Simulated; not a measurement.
# Ni2Se2, CAM-B3LYP: a self-consistent calculation at fixed positions

Program: an electronic-structure code (development build), plane waves with its own PAW datasets. The cell is strained, with displaced atoms. It was generated, and needn't be a real material.

## Input

Lengths are in Å, energies in eV and positions fractional. Keys for the starting density, mixing and convergence are left out.

```yaml
crystal:
  lattice:
    - [1.820645, 3.162452, 0.036419]
    - [-1.814727, 3.159035, 0.01824]
    - [0.026607, 0.046189, 5.325121]
  atoms:
    - { symbol: Ni, position: [0.017322, 0.013736, 0.006551], spin: 2.0 }
    - { symbol: Ni, position: [0.010564, 0.998897, 0.492947], spin: 2.0 }
    - { symbol: Se, position: [0.309709, 0.351568, 0.249872], spin: 0.0 }
    - { symbol: Se, position: [0.655259, 0.68633, 0.75464], spin: 0.0 }
kpoints:
  mp_grid: { grid: [6, 6, 4], shift: [0, 0, 0] }
magnetization:
  spin_polarized: true
scf:
  occupations: { method: fermi_dirac }
hamiltonian:
  pseudopotentials: { kind: paw }
  xc: cam_b3lyp
basis:
  ecutwfc: 420
```

## Result

- Free energy: -22659.4193 eV per cell, -5664.8548 eV per atom (its zero depends on the PAW datasets)
- Energy extrapolated to zero smearing: -22659.4193 eV per cell
- Valence electrons: 68
- k-points at the start of the run: 76
- Spin: collinear
- Total spin moment of the cell: about 0.0 μB

Electrons near each atom are the smooth valence density's integral over a sphere (radii in Å: Ni 1.38, Se 1.40). The spheres may overlap, only waves up to 11 Å⁻¹ are summed, and the values aren't ionic charges. The spin moments are the program's own, from other spheres that don't overlap.

| Atom | Electrons | Spin moment, μB |
|---|---|---|
| Ni 1 | 17.65 | 1.35 |
| Ni 2 | 17.61 | -1.35 |
| Se 3 | 15.34 | 0.00 |
| Se 4 | 15.30 | 0.00 |

Long-wave Fourier components of the smooth valence density, as its integral over the cell times exp(-iG·r), in electrons:

| h k l | d, Å | Re | Im |
|---|---|---|---|
| 0 0 1 | 5.324 | 0.42 | -1.38 |
| 1 1 0 | 3.160 | 15.3 | -3.41 |
| 1 0 0 | 3.154 | 17.1 | -3.60 |
| 0 1 0 | 3.149 | 16.6 | 0.23 |
| 1 1 1 | 2.739 | 16.8 | -3.25 |
| 1 0 1 | 2.734 | -18.4 | -3.42 |
| 0 1 -1 | 2.710 | 17.5 | -1.94 |
| 0 1 1 | 2.710 | -17.8 | 0.06 |
| 1 1 -1 | 2.697 | -17.4 | -0.73 |
| 1 0 -1 | 2.693 | 17.7 | 2.76 |
| 0 0 2 | 2.662 | 5.35 | 0.65 |
| 1 1 2 | 2.054 | 29.9 | -2.98 |
| 1 0 2 | 2.052 | 28.2 | -1.25 |
| 0 1 -2 | 2.033 | 29.4 | -1.64 |

This state isn't known to be the ground state.
